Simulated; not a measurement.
# Mg4Ni4Ge4, PBE: a self-consistent calculation at fixed positions

Program: an electronic-structure code (development build), plane waves with its own PAW datasets. The cell is strained, with displaced atoms. It was generated, and needn't be a real material.

## Input

Lengths are in Å, energies in eV and positions fractional. Keys for the starting density, mixing and convergence are left out.

```yaml
crystal:
  lattice:
    - [6.583875, 0.022062, 0.010613]
    - [0.013875, 4.15576, 0.032719]
    - [0.011381, 0.055791, 7.01376]
  atoms:
    - { symbol: Mg, position: [0.980492, 0.244553, 0.69352] }
    - { symbol: Mg, position: [0.498319, 0.735919, 0.19971] }
    - { symbol: Mg, position: [0.504852, 0.255896, 0.819731] }
    - { symbol: Mg, position: [0.969682, 0.760241, 0.306203] }
    - { symbol: Ni, position: [0.344134, 0.231523, 0.451473] }
    - { symbol: Ni, position: [0.169973, 0.721172, 0.954272] }
    - { symbol: Ni, position: [0.844657, 0.248076, 0.047469] }
    - { symbol: Ni, position: [0.663855, 0.738387, 0.538008] }
    - { symbol: Ge, position: [0.233365, 0.259773, 0.135205] }
    - { symbol: Ge, position: [0.283817, 0.742668, 0.61029] }
    - { symbol: Ge, position: [0.705925, 0.221757, 0.386526] }
    - { symbol: Ge, position: [0.775289, 0.722835, 0.899133] }
kpoints:
  mp_grid: { grid: [3, 4, 3], shift: [0.0, 0.0, 0.5] }
magnetization:
  spin_polarized: false
scf:
  occupations: { method: fermi_dirac }
  lower_state_search: "off"
hamiltonian:
  pseudopotentials: { kind: paw }
  xc: pbe
basis:
  ecutwfc: 420
```

## Result

- Free energy: -48237.8167 eV per cell, -4019.8181 eV per atom (its zero depends on the PAW datasets)
- Energy extrapolated to zero smearing: -48237.7327 eV per cell
- Valence electrons: 168
- k-points at the start of the run: 19
- Spin: not polarised

Electrons near each atom are the smooth valence density's integral over a sphere (radii in Å: Mg 1.40, Ni 1.38, Ge 1.40). The spheres may overlap, only waves up to 11 Å⁻¹ are summed, and the values aren't ionic charges.

| Atom | Electrons |
|---|---|
| Mg 1 | 8.93 |
| Mg 2 | 9.08 |
| Mg 3 | 8.95 |
| Mg 4 | 9.00 |
| Ni 5 | 17.84 |
| Ni 6 | 17.66 |
| Ni 7 | 17.79 |
| Ni 8 | 17.82 |
| Ge 9 | 13.12 |
| Ge 10 | 13.06 |
| Ge 11 | 13.24 |
| Ge 12 | 13.16 |

Long-wave Fourier components of the smooth valence density, as its integral over the cell times exp(-iG·r), in electrons:

| h k l | d, Å | Re | Im |
|---|---|---|---|
| 0 0 1 | 7.013 | -0.56 | -3.93 |
| 1 0 0 | 6.584 | -3.57 | 2.37 |
| 1 0 1 | 4.808 | 27.2 | 1.12 |
| 1 0 -1 | 4.793 | 27.3 | -1.80 |
| 0 1 0 | 4.155 | -3.31 | -0.18 |
| 0 1 1 | 3.600 | -22.2 | -3.73 |
| 0 1 -1 | 3.550 | 9.05 | 3.33 |
| 1 1 0 | 3.525 | -1.12 | 1.80 |
| 0 0 2 | 3.506 | 32.1 | 2.44 |
| 1 -1 0 | 3.503 | -0.13 | 1.01 |
| 2 0 0 | 3.292 | -33.9 | 5.99 |
| 1 1 1 | 3.168 | 18.8 | 5.60 |
| 1 -1 -1 | 3.149 | -17.6 | 7.20 |
| 1 1 -1 | 3.130 | 13.2 | -3.09 |

This state isn't known to be the ground state.
